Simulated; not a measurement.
# CH4, PBE: a self-consistent calculation at fixed positions

Program: an electronic-structure code (development build), plane waves with its own PAW datasets. The system is an isolated atom, molecule or cluster in a periodic box.

## Input

Lengths are in Å, energies in eV and positions fractional. Keys for the starting density, mixing and convergence are left out.

```yaml
crystal:
  lattice:
    - [10.746068, 0.0, 0.0]
    - [0.0, 10.844655, 0.0]
    - [0.0, 0.0, 10.696695]
  atoms:
    - { symbol: C, position: [0.495966727, 0.491161401, 0.500089132] }
    - { symbol: H, position: [0.560885179, 0.564877102, 0.552062868] }
    - { symbol: H, position: [0.439114821, 0.539459204, 0.441141653] }
    - { symbol: H, position: [0.443284461, 0.443385487, 0.558858347] }
    - { symbol: H, position: [0.552471482, 0.435122898, 0.451310139] }
kpoints:
  mp_grid: { grid: [1, 1, 1], shift: [0.0, 0.0, 0.0] }
magnetization:
  spin_polarized: false
scf:
  occupations: { method: gaussian, width: 0.1425 }
  lower_state_search: "off"
hamiltonian:
  pseudopotentials: { kind: paw }
  xc: pbe
basis:
  ecutwfc: 420
```

## Result

- Free energy: -315.0956 eV per cell, -63.0191 eV per atom (its zero depends on the PAW datasets)
- Energy extrapolated to zero smearing: -315.0956 eV per cell
- Valence electrons: 8
- k-points at the start of the run: 1
- Spin: not polarised

Electrons near each atom are the smooth valence density's integral over a sphere (radii in Å: C 1.06, H 0.66). The spheres may overlap, only waves up to 11 Å⁻¹ are summed, and the values aren't ionic charges.

| Atom | Electrons |
|---|---|
| C 1 | 4.78 |
| H 2 | 0.75 |
| H 3 | 0.96 |
| H 4 | 1.01 |
| H 5 | 0.99 |

Long-wave Fourier components of the smooth valence density, as its integral over the cell times exp(-iG·r), in electrons:

| h k l | d, Å | Re | Im |
|---|---|---|---|
| 0 1 0 | 10.845 | -7.46 | -0.31 |
| 1 0 0 | 10.746 | -7.46 | -0.12 |
| 0 0 1 | 10.697 | -7.48 | 0.03 |
| 1 1 0 | 7.633 | 6.93 | 0.43 |
| 1 -1 0 | 7.633 | 7.02 | -0.17 |
| 0 1 1 | 7.615 | 6.96 | 0.28 |
| 0 1 -1 | 7.615 | 7.02 | 0.31 |
| 1 0 1 | 7.581 | 6.96 | 0.08 |
| 1 0 -1 | 7.581 | 7.01 | 0.12 |
| 1 1 1 | 6.213 | -6.43 | -0.52 |
| 1 1 -1 | 6.213 | -6.54 | -0.29 |
| 1 -1 1 | 6.213 | -6.57 | 0.31 |
| 1 -1 -1 | 6.213 | -6.57 | 0.03 |
| 0 2 0 | 5.422 | 6.07 | 0.53 |

This state isn't known to be the ground state.
